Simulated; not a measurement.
# Ce4Pd4In4, PBE: a self-consistent calculation at fixed positions

Program: an electronic-structure code (development build), plane waves with its own PAW datasets. The cell is a known structure type with other elements put in, then strained and with its atoms displaced. It was generated, and needn't be a real material.

## Input

Lengths are in Å, energies in eV and positions fractional. Keys for the starting density, mixing and convergence are left out.

```yaml
crystal:
  lattice:
    - [7.73527, -0.195093, -0.039216]
    - [-0.206205, 8.227798, -0.098461]
    - [-0.024483, -0.058157, 4.777589]
  atoms:
    - { symbol: Ce, position: [0.487485, 0.205753, 0.742769] }
    - { symbol: Ce, position: [0.505814, 0.808543, 0.274272] }
    - { symbol: Ce, position: [0.006891, 0.720951, 0.20881] }
    - { symbol: Ce, position: [0.975702, 0.299199, 0.769585] }
    - { symbol: Pd, position: [0.700347, 0.576903, 0.748913] }
    - { symbol: Pd, position: [0.310625, 0.414667, 0.266427] }
    - { symbol: Pd, position: [0.810609, 0.089493, 0.241095] }
    - { symbol: Pd, position: [0.206635, 0.915064, 0.748546] }
    - { symbol: In, position: [0.806471, 0.907881, 0.747572] }
    - { symbol: In, position: [0.187996, 0.085467, 0.26457] }
    - { symbol: In, position: [0.691156, 0.392962, 0.258512] }
    - { symbol: In, position: [0.309216, 0.596871, 0.739455] }
kpoints:
  mp_grid: { grid: [3, 3, 4], shift: [0.5, 0.0, 0.0] }
magnetization:
  spin_polarized: false
scf:
  occupations: { method: fermi_dirac }
  lower_state_search: "off"
hamiltonian:
  pseudopotentials: { kind: paw }
  xc: pbe
basis:
  ecutwfc: 420
```

## Result

- Free energy: -76592.3703 eV per cell, -6382.6975 eV per atom (its zero depends on the PAW datasets)
- Energy extrapolated to zero smearing: -76591.8060 eV per cell
- Valence electrons: 172
- k-points at the start of the run: 19
- Spin: not polarised

Electrons near each atom are the smooth valence density's integral over a sphere (radii in Å: Ce 1.40, Pd 1.40, In 1.40). The spheres may overlap, only waves up to 11 Å⁻¹ are summed, and the values aren't ionic charges.

| Atom | Electrons |
|---|---|
| Ce 1 | 9.26 |
| Ce 2 | 9.25 |
| Ce 3 | 9.26 |
| Ce 4 | 9.25 |
| Pd 5 | 17.20 |
| Pd 6 | 17.20 |
| Pd 7 | 17.27 |
| Pd 8 | 17.26 |
| In 9 | 11.57 |
| In 10 | 11.58 |
| In 11 | 11.59 |
| In 12 | 11.55 |

Long-wave Fourier components of the smooth valence density, as its integral over the cell times exp(-iG·r), in electrons:

| h k l | d, Å | Re | Im |
|---|---|---|---|
| 0 1 0 | 8.218 | 2.00 | -1.37 |
| 1 0 0 | 7.728 | -0.71 | 0.65 |
| 1 -1 0 | 5.777 | 18.2 | -2.09 |
| 1 1 0 | 5.493 | 24.4 | -1.02 |
| 0 0 1 | 4.776 | -1.85 | 0.42 |
| 0 1 -1 | 4.174 | 24.9 | 3.01 |
| 0 2 0 | 4.109 | 18.5 | 3.69 |
| 0 1 1 | 4.086 | -23.1 | -1.38 |
| 1 0 -1 | 4.083 | 5.18 | 3.77 |
| 1 0 1 | 4.043 | 4.41 | 2.11 |
| 2 0 0 | 3.864 | -44.5 | 5.36 |
| 1 -2 0 | 3.706 | -13.1 | 0.72 |
| 1 -1 1 | 3.697 | 14.5 | -3.19 |
| 1 -1 -1 | 3.665 | -18.5 | 0.98 |

This state isn't known to be the ground state.
